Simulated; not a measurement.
# Cs2Al2Nd, PBE: a self-consistent calculation at fixed positions

Program: an electronic-structure code (development build), plane waves with its own PAW datasets. The cell is a slab in vacuum. It was generated, and needn't be a real material.

## Input

Lengths are in Å, energies in eV and positions fractional. Keys for the starting density, mixing and convergence are left out.

```yaml
crystal:
  lattice:
    - [5.039005, 0.0, 0.0]
    - [0.042474, -8.018695, 0.0]
    - [0.0, 0.0, 20.06920352]
  atoms:
    - { symbol: Cs, position: [0.574405, 0.269627, 0.49542838] }
    - { symbol: Cs, position: [0.088521, 0.744357, 0.5764655] }
    - { symbol: Al, position: [0.580604, 0.646168, 0.5060196] }
    - { symbol: Al, position: [0.076717, 0.348116, 0.57054664] }
    - { symbol: Nd, position: [0.09168, 0.985206, 0.4235345] }
kpoints:
  mp_grid: { grid: [4, 3, 1], shift: [0.5, 0.5, 0.0] }
magnetization:
  spin_polarized: false
scf:
  occupations: { method: fermi_dirac }
  lower_state_search: "off"
hamiltonian:
  pseudopotentials: { kind: paw }
  xc: pbe
efield:
  axis: 3
  dipole_correction: true
basis:
  ecutwfc: 420
```

## Result

- Free energy: -19738.1577 eV per cell, -3947.6315 eV per atom (its zero depends on the PAW datasets)
- Energy extrapolated to zero smearing: -19737.6698 eV per cell
- Valence electrons: 38
- k-points at the start of the run: 6
- Spin: not polarised

Electrons near each atom are the smooth valence density's integral over a sphere (radii in Å: Cs 1.40, Al 1.40, Nd 1.40). The spheres may overlap, only waves up to 11 Å⁻¹ are summed, and the values aren't ionic charges.

| Atom | Electrons |
|---|---|
| Cs 1 | 6.76 |
| Cs 2 | 6.75 |
| Al 3 | 1.80 |
| Al 4 | 1.76 |
| Nd 5 | 11.47 |

Long-wave Fourier components of the smooth valence density, as its integral over the cell times exp(-iG·r), in electrons:

| h k l | d, Å | Re | Im |
|---|---|---|---|
| 0 0 1 | 20.069 | -34.2 | -1.18 |
| 0 0 2 | 10.035 | 24.4 | 2.15 |
| 0 1 0 | 8.019 | 7.97 | 1.10 |
| 0 1 1 | 7.446 | -8.92 | -6.58 |
| 0 1 -1 | 7.446 | -4.53 | 5.84 |
| 0 0 3 | 6.690 | -12.3 | -2.77 |
| 0 1 2 | 6.264 | 7.21 | 8.82 |
| 0 1 -2 | 6.264 | -0.25 | -11.9 |
| 0 1 3 | 5.137 | -3.60 | -7.53 |
| 0 1 -3 | 5.137 | 4.78 | 15.3 |
| 1 0 0 | 5.039 | 8.25 | -5.92 |
| 0 0 4 | 5.017 | 1.86 | 2.90 |
| 1 0 1 | 4.887 | -7.27 | 3.95 |
| 1 0 -1 | 4.887 | -5.80 | 5.71 |

This state isn't known to be the ground state.
